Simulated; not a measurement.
# HfPdGa3, revPBE +U: a self-consistent calculation at fixed positions

Program: an electronic-structure code (development build), plane waves with its own PAW datasets. The cell is a known structure type with other elements put in, at an estimated volume. It was generated, and needn't be a real material.

## Input

Lengths are in Å, energies in eV and positions fractional. Keys for the starting density, mixing and convergence are left out.

```yaml
crystal:
  lattice:
    - [0.0, 4.14033, 0.0]
    - [4.14033, 0.0, 0.0]
    - [2.070165, 2.070165, -5.085491]
  atoms:
    - { symbol: Hf, position: [0.1365, 0.1365, 0.727] }
    - { symbol: Pd, position: [0.5221, 0.5221, 0.9558] }
    - { symbol: Ga, position: [0.8858, 0.3858, 0.2284] }
    - { symbol: Ga, position: [0.3858, 0.8858, 0.2284] }
    - { symbol: Ga, position: [0.7504, 0.7504, 0.4992] }
kpoints:
  mp_grid: { grid: [5, 5, 4], shift: [0.0, 0.0, 0.5] }
magnetization:
  spin_polarized: false
scf:
  occupations: { method: methfessel_paxton, width: 0.0374 }
  lower_state_search: "off"
hamiltonian:
  pseudopotentials: { kind: paw }
  xc: revpbe
  hubbard:
    projectors: all-electron-ortho-atomic
    sites: [{ species: Hf, l: d, u_eff: 6.11 }]
basis:
  ecutwfc: 420
```

## Result

- Free energy: -34064.9094 eV per cell, -6812.9819 eV per atom (its zero depends on the PAW datasets)
- Energy extrapolated to zero smearing: -34064.9094 eV per cell
- Valence electrons: 83
- k-points at the start of the run: 30
- Spin: not polarised

Electrons near each atom are the smooth valence density's integral over a sphere (radii in Å: Hf 1.40, Pd 1.40, Ga 1.40). The spheres may overlap, only waves up to 11 Å⁻¹ are summed, and the values aren't ionic charges.

| Atom | Electrons |
|---|---|
| Hf 1 | 23.55 |
| Pd 2 | 17.67 |
| Ga 3 | 12.35 |
| Ga 4 | 12.35 |
| Ga 5 | 12.55 |

Eigenvalues of the Hubbard occupation matrices (for one spin):

- Hf 1 5d: 0.11 0.12 0.23 0.25 0.52

Long-wave Fourier components of the smooth valence density, as its integral over the cell times exp(-iG·r), in electrons:

| h k l | d, Å | Re | Im |
|---|---|---|---|
| 0 0 1 | 5.085 | 3.41 | 3.66 |
| 0 1 0 | 3.835 | -0.67 | -2.73 |
| 0 1 1 | 3.835 | -0.67 | 2.73 |
| 1 0 0 | 3.835 | -0.67 | -2.73 |
| 1 0 1 | 3.835 | -0.67 | 2.73 |
| 1 1 1 | 2.928 | 19.3 | 0.00 |
| 1 -1 0 | 2.928 | 19.3 | 0.00 |
| 0 1 2 | 2.623 | -22.7 | 12.7 |
| 0 1 -1 | 2.623 | -22.7 | -12.7 |
| 1 0 2 | 2.623 | -22.7 | 12.7 |
| 1 0 -1 | 2.623 | -22.7 | -12.7 |
| 0 0 2 | 2.543 | -13.9 | -3.36 |
| 1 1 0 | 2.537 | -3.05 | -34.1 |
| 1 1 2 | 2.537 | -3.04 | 34.1 |

This state isn't known to be the ground state.
